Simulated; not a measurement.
# CoMn, LDA: a self-consistent calculation at fixed positions

Program: an electronic-structure code (development build), plane waves with its own PAW datasets. The cell is a known structure type with other elements put in, at an estimated volume. It was generated, and needn't be a real material.

## Input

Lengths are in Å, energies in eV and positions fractional. Keys for the starting density, mixing and convergence are left out.

```yaml
crystal:
  lattice:
    - [2.83874802, 0.0, 0.0]
    - [0.0, 2.83874802, 0.0]
    - [0.0, 0.0, 2.83874802]
  atoms:
    - { symbol: Co, position: [0.0, 0.0, 0.0], spin: 2.14, spin_axis: [-0.73799, 0.53978, 0.40498] }
    - { symbol: Mn, position: [0.5, 0.5, 0.5], spin: 3.21, spin_axis: [-0.03485, -0.24749, -0.96826] }
kpoints:
  mp_grid: { grid: [6, 6, 6], shift: [0.0, 0.0, 0.0] }
magnetization:
  noncollinear: true
  spin_orbit: false
scf:
  occupations: { method: fermi_dirac, width: 0.0374 }
hamiltonian:
  pseudopotentials: { kind: paw }
  xc: lda
basis:
  ecutwfc: 420
```

## Result

The moments were held by a constraint that the input above leaves out: spin_locking {"lock_directions": true}.

- Free energy: -8903.3875 eV per cell, -4451.6937 eV per atom (its zero depends on the PAW datasets)
- Energy extrapolated to zero smearing: -8903.3780 eV per cell
- Valence electrons: 32
- k-points at the start of the run: 20
- Spin: spinor wavefunctions
- Total spin moment of the cell: about (-0.1, -0.8, -2.9) μB

Electrons near each atom are the smooth valence density's integral over a sphere (radii in Å: Co 1.39, Mn 1.40). The spheres may overlap, only waves up to 11 Å⁻¹ are summed, and the values aren't ionic charges. The spin moments are the program's own, under a smooth weight round each atom that overlaps its neighbours', so an atom can show some of a neighbour's spin and they needn't add up to the total.

| Atom | Electrons | Spin moment (x, y, z), μB |
|---|---|---|
| Co 1 | 16.97 | 0.00, -0.03, -0.12 |
| Mn 2 | 14.83 | -0.10, -0.68, -2.68 |

Long-wave Fourier components of the smooth valence density, as its integral over the cell times exp(-iG·r), in electrons:

| h k l | d, Å | Re | Im |
|---|---|---|---|
| 0 0 1 | 2.839 | 2.22 | 0.00 |
| 0 1 0 | 2.839 | 2.22 | 0.00 |
| 1 0 0 | 2.839 | 2.22 | 0.00 |
| 0 1 1 | 2.007 | 17.0 | 0.00 |
| 0 1 -1 | 2.007 | 17.0 | 0.00 |
| 1 0 1 | 2.007 | 17.0 | 0.00 |
| 1 0 -1 | 2.007 | 17.0 | 0.00 |
| 1 1 0 | 2.007 | 17.0 | 0.00 |
| 1 -1 0 | 2.007 | 17.0 | 0.00 |
| 1 1 1 | 1.639 | 1.91 | 0.00 |
| 1 1 -1 | 1.639 | 1.91 | 0.00 |
| 1 -1 1 | 1.639 | 1.91 | 0.00 |
| 1 -1 -1 | 1.639 | 1.91 | 0.00 |
| 0 0 2 | 1.419 | 11.3 | 0.00 |
